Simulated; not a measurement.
# Ba2WRuO6, a composed functional: a self-consistent calculation at fixed positions

Program: an electronic-structure code (development build), plane waves with its own PAW datasets. The cell is a known structure type with other elements put in, at an estimated volume. It was generated, and needn't be a real material.

## Input

Lengths are in Å, energies in eV and positions fractional. Keys for the starting density, mixing and convergence are left out.

```yaml
crystal:
  lattice:
    - [0.0, 4.0859014, 4.0859014]
    - [4.0859014, 0.0, 4.0859014]
    - [4.0859014, 4.0859014, 0.0]
  atoms:
    - { symbol: Ba, position: [0.25, 0.25, 0.25] }
    - { symbol: Ba, position: [0.75, 0.75, 0.75] }
    - { symbol: W, position: [0.0, 0.0, 0.0] }
    - { symbol: Ru, position: [0.5, 0.5, 0.5] }
    - { symbol: O, position: [0.753, 0.247, 0.247] }
    - { symbol: O, position: [0.247, 0.753, 0.247] }
    - { symbol: O, position: [0.247, 0.753, 0.753] }
    - { symbol: O, position: [0.753, 0.247, 0.753] }
    - { symbol: O, position: [0.247, 0.247, 0.753] }
    - { symbol: O, position: [0.753, 0.753, 0.247] }
kpoints:
  mp_grid: { grid: [4, 4, 4], shift: [0.0, 0.0, 0.0] }
magnetization:
  spin_polarized: false
scf:
  occupations: { method: fermi_dirac }
  lower_state_search: "off"
hamiltonian:
  pseudopotentials: { kind: paw }
  xc: { exchange: { rpw86: 0.58, slater: 0.42 }, correlation: vwn5 }
basis:
  ecutwfc: 420
```

## Result

- Free energy: -31579.2720 eV per cell, -3157.9272 eV per atom (its zero depends on the PAW datasets)
- Energy extrapolated to zero smearing: -31579.2578 eV per cell
- Valence electrons: 86
- k-points at the start of the run: 8
- Spin: not polarised

Electrons near each atom are the smooth valence density's integral over a sphere (radii in Å: Ba 1.40, W 1.40, Ru 1.40, O 0.95). The spheres may overlap, only waves up to 11 Å⁻¹ are summed, and the values aren't ionic charges.

| Atom | Electrons |
|---|---|
| Ba 1 | 7.41 |
| Ba 2 | 7.41 |
| W 3 | 12.79 |
| Ru 4 | 15.38 |
| O 5 | 5.72 |
| O 6 | 5.72 |
| O 7 | 5.72 |
| O 8 | 5.72 |
| O 9 | 5.72 |
| O 10 | 5.72 |

Long-wave Fourier components of the smooth valence density, as its integral over the cell times exp(-iG·r), in electrons:

| h k l | d, Å | Re | Im |
|---|---|---|---|
| 0 0 1 | 4.718 | -1.85 | 0.00 |
| 0 1 0 | 4.718 | -1.85 | 0.00 |
| 1 0 0 | 4.718 | -1.85 | 0.00 |
| 1 1 1 | 4.718 | -1.85 | 0.00 |
| 0 1 1 | 4.086 | 20.9 | 0.00 |
| 1 0 1 | 4.086 | 20.9 | 0.00 |
| 1 1 0 | 4.086 | 20.9 | 0.00 |
| 1 2 1 | 2.889 | 13.7 | 0.00 |
| 2 1 1 | 2.889 | 13.7 | 0.00 |
| 0 1 -1 | 2.889 | 13.7 | 0.00 |
| 1 0 -1 | 2.889 | 13.7 | 0.00 |
| 1 1 2 | 2.889 | 13.7 | 0.00 |
| 1 -1 0 | 2.889 | 13.7 | 0.00 |
| 0 1 2 | 2.464 | -2.42 | 0.00 |

This state isn't known to be the ground state.
